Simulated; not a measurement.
# WCl6, PBE: a self-consistent calculation at fixed positions

Program: an electronic-structure code (development build), plane waves with its own PAW datasets. The cell is disordered. It was generated, and needn't be a real material.

## Input

Lengths are in Å, energies in eV and positions fractional. Keys for the starting density, mixing and convergence are left out.

```yaml
crystal:
  lattice:
    - [4.395311, 0.357231, 0.100233]
    - [0.033188, 6.162332, 0.45845]
    - [0.325351, -1.002589, 7.104975]
  atoms:
    - { symbol: W, position: [0.742793, 0.219165, 0.358035] }
    - { symbol: Cl, position: [0.261881, 0.993857, 0.641631] }
    - { symbol: Cl, position: [0.770921, 0.340482, 0.814149] }
    - { symbol: Cl, position: [0.225411, 0.638037, 0.88243] }
    - { symbol: Cl, position: [0.276106, 0.172043, 0.016118] }
    - { symbol: Cl, position: [0.323356, 0.803966, 0.258211] }
    - { symbol: Cl, position: [0.812374, 0.723083, 0.515216] }
kpoints:
  mp_grid: { grid: [4, 3, 3], shift: [0.0, 0.0, 0.0] }
magnetization:
  spin_polarized: false
scf:
  occupations: { method: tetrahedron }
  lower_state_search: "off"
hamiltonian:
  pseudopotentials: { kind: paw }
  xc: pbe
basis:
  ecutwfc: 420
```

## Result

- Free energy: -16851.7244 eV per cell, -2407.3892 eV per atom (its zero depends on the PAW datasets)
- Valence electrons: 56
- k-points at the start of the run: 19
- Spin: not polarised

Electrons near each atom are the smooth valence density's integral over a sphere (radii in Å: W 1.40, Cl 1.28). The spheres may overlap, only waves up to 11 Å⁻¹ are summed, and the values aren't ionic charges.

| Atom | Electrons |
|---|---|
| W 1 | 11.48 |
| Cl 2 | 5.95 |
| Cl 3 | 5.94 |
| Cl 4 | 5.93 |
| Cl 5 | 5.95 |
| Cl 6 | 5.95 |
| Cl 7 | 5.97 |

Long-wave Fourier components of the smooth valence density, as its integral over the cell times exp(-iG·r), in electrons:

| h k l | d, Å | Re | Im |
|---|---|---|---|
| 0 0 1 | 7.153 | -4.72 | -0.85 |
| 0 1 0 | 6.140 | 4.83 | -5.17 |
| 0 1 -1 | 4.832 | -2.40 | 1.85 |
| 0 1 1 | 4.504 | -7.26 | -6.91 |
| 1 0 0 | 4.385 | -0.51 | -0.08 |
| 1 0 1 | 3.847 | 3.16 | -9.41 |
| 1 1 0 | 3.735 | 9.07 | -5.43 |
| 1 0 -1 | 3.639 | -5.21 | -15.3 |
| 0 0 2 | 3.577 | -1.07 | 10.1 |
| 1 -1 0 | 3.423 | -12.9 | -6.53 |
| 1 1 1 | 3.324 | 0.06 | -3.69 |
| 1 1 -1 | 3.297 | -3.45 | 4.78 |
| 1 -1 1 | 3.200 | 5.60 | 6.13 |
| 0 1 -2 | 3.191 | -6.51 | 7.04 |

This state isn't known to be the ground state.
